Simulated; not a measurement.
# Rb2N2O6, PBEsol: a self-consistent calculation at fixed positions

Program: an electronic-structure code (development build), plane waves with its own PAW datasets. The cell is a known structure type with other elements put in, at an estimated volume. It was generated, and needn't be a real material.

## Input

Lengths are in Å, energies in eV and positions fractional. Keys for the starting density, mixing and convergence are left out.

```yaml
crystal:
  lattice:
    - [5.788506, 0.0, 0.0]
    - [0.0, 5.100272, 0.0]
    - [0.0, 0.0, 4.936643]
  atoms:
    - { symbol: Rb, position: [0.0, 0.5, 0.59] }
    - { symbol: Rb, position: [0.5, 0.0, 0.41] }
    - { symbol: "N", position: [0.0, 0.0, 0.0] }
    - { symbol: "N", position: [0.5, 0.5, 0.0] }
    - { symbol: O, position: [0.18, 0.0, 0.88] }
    - { symbol: O, position: [0.82, 0.0, 0.88] }
    - { symbol: O, position: [0.68, 0.5, 0.12] }
    - { symbol: O, position: [0.32, 0.5, 0.12] }
    - { symbol: O, position: [0.0, 0.0, 0.24] }
    - { symbol: O, position: [0.5, 0.5, 0.76] }
kpoints:
  mp_grid: { grid: [3, 4, 4], shift: [0.5, 0.5, 0.0] }
magnetization:
  spin_polarized: false
scf:
  occupations: { method: methfessel_paxton, width: 0.0118 }
  lower_state_search: "off"
hamiltonian:
  pseudopotentials: { kind: paw }
  xc: pbesol
basis:
  ecutwfc: 420
```

## Result

- Free energy: -10550.5962 eV per cell, -1055.0596 eV per atom (its zero depends on the PAW datasets)
- Energy extrapolated to zero smearing: -10550.5962 eV per cell
- Valence electrons: 64
- k-points at the start of the run: 12
- Spin: not polarised

Electrons near each atom are the smooth valence density's integral over a sphere (radii in Å: Rb 1.40, N 1.02, O 0.95). The spheres may overlap, only waves up to 11 Å⁻¹ are summed, and the values aren't ionic charges.

| Atom | Electrons |
|---|---|
| Rb 1 | 7.45 |
| Rb 2 | 7.45 |
| N 3 | 7.47 |
| N 4 | 7.47 |
| O 5 | 6.12 |
| O 6 | 6.12 |
| O 7 | 6.12 |
| O 8 | 6.12 |
| O 9 | 6.16 |
| O 10 | 6.16 |

Long-wave Fourier components of the smooth valence density, as the integral over the cell of the density times exp(-iG·r), in electrons:

| h k l | d, Å | Re | Im |
|---|---|---|---|
| 0 0 1 | 4.937 | 13.4 | 0.00 |
| 1 1 0 | 3.827 | 14.8 | 0.00 |
| 1 -1 0 | 3.827 | 14.8 | 0.00 |
| 1 0 1 | 3.756 | 0.00 | 1.56 |
| 1 0 -1 | 3.756 | 0.00 | -1.56 |
| 0 1 1 | 3.547 | 0.00 | -1.81 |
| 0 1 -1 | 3.547 | 0.00 | 1.81 |
| 1 1 1 | 3.025 | 18.9 | 0.00 |
| 1 1 -1 | 3.025 | 18.9 | 0.00 |
| 1 -1 1 | 3.025 | 18.9 | 0.00 |
| 1 -1 -1 | 3.025 | 18.9 | 0.00 |
| 2 0 0 | 2.894 | 10.8 | 0.00 |
| 0 2 0 | 2.550 | 35.3 | 0.00 |
| 2 0 1 | 2.497 | -7.36 | 0.00 |

This state isn't known to be the ground state.
